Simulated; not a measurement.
# SnCo2Nb, HSE06: a self-consistent calculation at fixed positions

Program: an electronic-structure code (development build), plane waves with its own PAW datasets. The cell is strained, with displaced atoms. It was generated, and needn't be a real material.

## Input

Lengths are in Å, energies in eV and positions fractional. Keys for the starting density, mixing and convergence are left out.

```yaml
crystal:
  lattice:
    - [0.003265, 3.056885, 3.009778]
    - [2.994205, 0.006874, 3.006169]
    - [3.007977, 3.067048, -0.006898]
  atoms:
    - { symbol: Sn, position: [0.527202, 0.495377, 0.490017] }
    - { symbol: Co, position: [0.267667, 0.252296, 0.255749], spin: 3.0 }
    - { symbol: Co, position: [0.762385, 0.740954, 0.724538], spin: -3.0 }
    - { symbol: Nb, position: [0.992897, 0.005436, 0.992039], spin: 1.0 }
kpoints:
  mp_grid: { grid: [5, 5, 5], shift: [0, 0, 0] }
magnetization:
  spin_polarized: true
scf:
  occupations: { method: fermi_dirac }
hamiltonian:
  pseudopotentials: { kind: paw }
  xc: hse06
basis:
  ecutwfc: 420
```

## Result

- Free energy: -20831.5690 eV per cell, -5207.8923 eV per atom (its zero depends on the PAW datasets)
- Energy extrapolated to zero smearing: -20831.5507 eV per cell
- Valence electrons: 61
- k-points at the start of the run: 63
- Spin: collinear
- Total spin moment of the cell: about 3.0 μB

Electrons near each atom are the smooth valence density's integral over a sphere (radii in Å: Sn 1.40, Co 1.39, Nb 1.40). The spheres may overlap, only waves up to 11 Å⁻¹ are summed, and the values aren't ionic charges. The spin moments are the program's own, from other spheres that don't overlap.

| Atom | Electrons | Spin moment, μB |
|---|---|---|
| Sn 1 | 12.77 | 0.00 |
| Co 2 | 17.06 | 1.56 |
| Co 3 | 17.06 | 1.57 |
| Nb 4 | 11.58 | 0.10 |

Long-wave Fourier components of the smooth valence density, as its integral over the cell times exp(-iG·r), in electrons:

| h k l | d, Å | Re | Im |
|---|---|---|---|
| 0 0 1 | 3.502 | -3.98 | -0.35 |
| 1 1 1 | 3.492 | 2.77 | 1.17 |
| 1 0 0 | 3.487 | -1.65 | 1.98 |
| 0 1 0 | 3.481 | -2.30 | -0.56 |
| 1 0 1 | 3.058 | -10.2 | 0.60 |
| 1 1 0 | 3.011 | -10.4 | 0.78 |
| 0 1 1 | 2.999 | -10.1 | -1.24 |
| 1 1 2 | 2.147 | 29.5 | 1.36 |
| 0 1 -1 | 2.147 | 30.1 | -1.37 |
| 2 1 1 | 2.145 | 29.6 | -3.09 |
| 1 -1 0 | 2.135 | 29.8 | -3.14 |
| 1 0 -1 | 2.129 | 29.4 | -4.46 |
| 1 2 1 | 2.121 | 29.4 | 0.02 |
| 1 0 2 | 1.842 | 2.17 | 0.77 |

This state isn't known to be the ground state.
